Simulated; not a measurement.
# O9Cu2NSb2Ba4, a composed functional: a self-consistent calculation at fixed positions

Program: an electronic-structure code (development build), plane waves with its own PAW datasets. The cell is a crystal's, with a point defect. It was generated, and needn't be a real material.

## Input

Lengths are in Å, energies in eV and positions fractional. Keys for the starting density, mixing and convergence are left out.

```yaml
crystal:
  lattice:
    - [7.961907, 0.018901, 0.003274]
    - [0.009451, 3.950811, 0.002476]
    - [0.004057, 0.006136, 9.804099]
  atoms:
    - { symbol: O, position: [0.203679, 0.494907, 0.994802] }
    - { symbol: O, position: [0.737557, 0.547379, 0.014542] }
    - { symbol: Cu, position: [0.005536, 0.032941, 0.513297] }
    - { symbol: Cu, position: [0.501458, 0.962749, 0.496467] }
    - { symbol: O, position: [0.254266, 0.963924, 0.499364] }
    - { symbol: O, position: [0.760087, 0.992368, 0.487941] }
    - { symbol: O, position: [0.996237, 0.549378, 0.495731] }
    - { symbol: "N", position: [0.501717, 0.43366, 0.487312] }
    - { symbol: Sb, position: [0.018595, 0.021577, 0.008477] }
    - { symbol: Sb, position: [0.503344, 0.021382, 0.02298] }
    - { symbol: O, position: [0.005672, 0.975358, 0.285018] }
    - { symbol: O, position: [0.481705, 0.000516, 0.287428] }
    - { symbol: O, position: [0.016834, 0.054336, 0.691391] }
    - { symbol: O, position: [0.505601, 0.02494, 0.707099] }
    - { symbol: Ba, position: [0.251044, 0.472765, 0.319874] }
    - { symbol: Ba, position: [0.775311, 0.488645, 0.290573] }
    - { symbol: Ba, position: [0.246294, 0.437666, 0.688709] }
    - { symbol: Ba, position: [0.772912, 0.510114, 0.672939] }
kpoints:
  mp_grid: { grid: [3, 5, 2], shift: [0.5, 0.5, 0.5] }
magnetization:
  spin_polarized: false
scf:
  occupations: { method: gaussian, width: 0.0106 }
  lower_state_search: "off"
hamiltonian:
  pseudopotentials: { kind: paw }
  xc: { exchange: { slater: 0.64, rpbe: 0.36 }, correlation: vwn5 }
total_charge: 1
basis:
  ecutwfc: 420
```

## Result

- Free energy: -54941.9171 eV per cell, -3052.3287 eV per atom (its zero depends on the PAW datasets)
- Energy extrapolated to zero smearing: -54941.9162 eV per cell
- Valence electrons: 166
- k-points at the start of the run: 15
- Spin: not polarised

Electrons near each atom are the smooth valence density's integral over a sphere (radii in Å: O 0.95, Cu 1.40, N 1.02, Sb 1.40, Ba 1.40). The spheres may overlap, only waves up to 11 Å⁻¹ are summed, and the values aren't ionic charges.

| Atom | Electrons |
|---|---|
| O 1 | 5.40 |
| O 2 | 5.36 |
| Cu 3 | 19.55 |
| Cu 4 | 19.14 |
| O 5 | 5.60 |
| O 6 | 5.57 |
| O 7 | 5.62 |
| N 8 | 4.58 |
| Sb 9 | 12.58 |
| Sb 10 | 12.54 |
| O 11 | 5.47 |
| O 12 | 5.47 |
| O 13 | 5.65 |
| O 14 | 5.44 |
| Ba 15 | 7.46 |
| Ba 16 | 7.40 |
| Ba 17 | 7.46 |
| Ba 18 | 7.45 |

Long-wave Fourier components of the smooth valence density, as its integral over the cell times exp(-iG·r), in electrons:

| h k l | d, Å | Re | Im |
|---|---|---|---|
| 0 0 1 | 9.804 | -39.5 | -3.83 |
| 1 0 0 | 7.962 | 5.03 | -2.82 |
| 1 0 1 | 6.183 | 0.08 | 3.35 |
| 1 0 -1 | 6.178 | -2.72 | -2.63 |
| 0 0 2 | 4.902 | 50.9 | -8.78 |
| 1 0 2 | 4.176 | 4.45 | -3.48 |
| 1 0 -2 | 4.173 | -0.88 | 2.37 |
| 2 0 0 | 3.981 | 41.9 | -4.54 |
| 0 1 0 | 3.951 | 43.1 | -4.36 |
| 2 0 1 | 3.689 | -14.8 | -7.35 |
| 2 0 -1 | 3.687 | -19.9 | -5.92 |
| 0 1 1 | 3.666 | -16.3 | -2.21 |
| 0 1 -1 | 3.663 | -23.4 | -0.80 |
| 1 1 0 | 3.546 | -7.38 | -6.66 |

This state isn't known to be the ground state.
